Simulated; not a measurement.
# BiI3Cl3, r2SCAN: a self-consistent calculation at fixed positions

Program: an electronic-structure code (development build), plane waves with its own PAW datasets. The system is an isolated atom, molecule or cluster in a periodic box.

## Input

Lengths are in Å, energies in eV and positions fractional. Keys for the starting density, mixing and convergence are left out.

```yaml
crystal:
  lattice:
    - [14.977365, 0.0, 0.0]
    - [0.0, 14.593321, 0.0]
    - [0.0, 0.0, 14.972142]
  atoms:
    - { symbol: Bi, position: [0.497762511, 0.50399094, 0.501284582] }
    - { symbol: I, position: [0.474819117, 0.592367712, 0.660788337] }
    - { symbol: I, position: [0.660906629, 0.437013806, 0.555794198] }
    - { symbol: I, position: [0.413916467, 0.348017094, 0.560479622] }
    - { symbol: Cl, position: [0.339093371, 0.57035716, 0.441805522] }
    - { symbol: Cl, position: [0.585662109, 0.651982906, 0.431633412] }
    - { symbol: Cl, position: [0.520451066, 0.417141478, 0.339211663] }
kpoints:
  mp_grid: { grid: [1, 1, 1], shift: [0.0, 0.0, 0.0] }
magnetization:
  spin_polarized: false
scf:
  occupations: { method: fermi_dirac, width: 0.0269 }
  lower_state_search: "off"
hamiltonian:
  pseudopotentials: { kind: paw }
  xc: r2scan
basis:
  ecutwfc: 500
```

## Result

- Free energy: -38245.6747 eV per cell, -5463.6678 eV per atom (its zero depends on the PAW datasets)
- Energy extrapolated to zero smearing: -38245.6385 eV per cell
- Valence electrons: 87
- k-points at the start of the run: 1
- Spin: not polarised

Electrons near each atom are the smooth valence density's integral over a sphere (radii in Å: Bi 1.40, I 1.40, Cl 1.28). The spheres may overlap, only waves up to 11 Å⁻¹ are summed, and the values aren't ionic charges.

| Atom | Electrons |
|---|---|
| Bi 1 | 12.66 |
| I 2 | 15.04 |
| I 3 | 15.03 |
| I 4 | 15.03 |
| Cl 5 | 6.06 |
| Cl 6 | 6.06 |
| Cl 7 | 6.05 |

Long-wave Fourier components of the smooth valence density, as its integral over the cell times exp(-iG·r), in electrons:

| h k l | d, Å | Re | Im |
|---|---|---|---|
| 1 0 0 | 14.977 | -70.1 | 1.27 |
| 0 0 1 | 14.972 | -70.4 | 14.6 |
| 0 1 0 | 14.593 | -69.1 | -5.24 |
| 1 0 1 | 10.589 | 56.0 | -14.1 |
| 1 0 -1 | 10.589 | 54.7 | 10.5 |
| 1 1 0 | 10.452 | 55.3 | -0.45 |
| 1 -1 0 | 10.452 | 55.4 | -5.66 |
| 0 1 1 | 10.450 | 55.9 | -4.28 |
| 0 1 -1 | 10.450 | 55.9 | 18.4 |
| 1 1 1 | 8.570 | -39.6 | 8.64 |
| 1 1 -1 | 8.570 | -46.3 | -11.0 |
| 1 -1 1 | 8.570 | -45.4 | 16.9 |
| 1 -1 -1 | 8.570 | -43.0 | -1.13 |
| 2 0 0 | 7.489 | 34.5 | 3.31 |

This state isn't known to be the ground state.
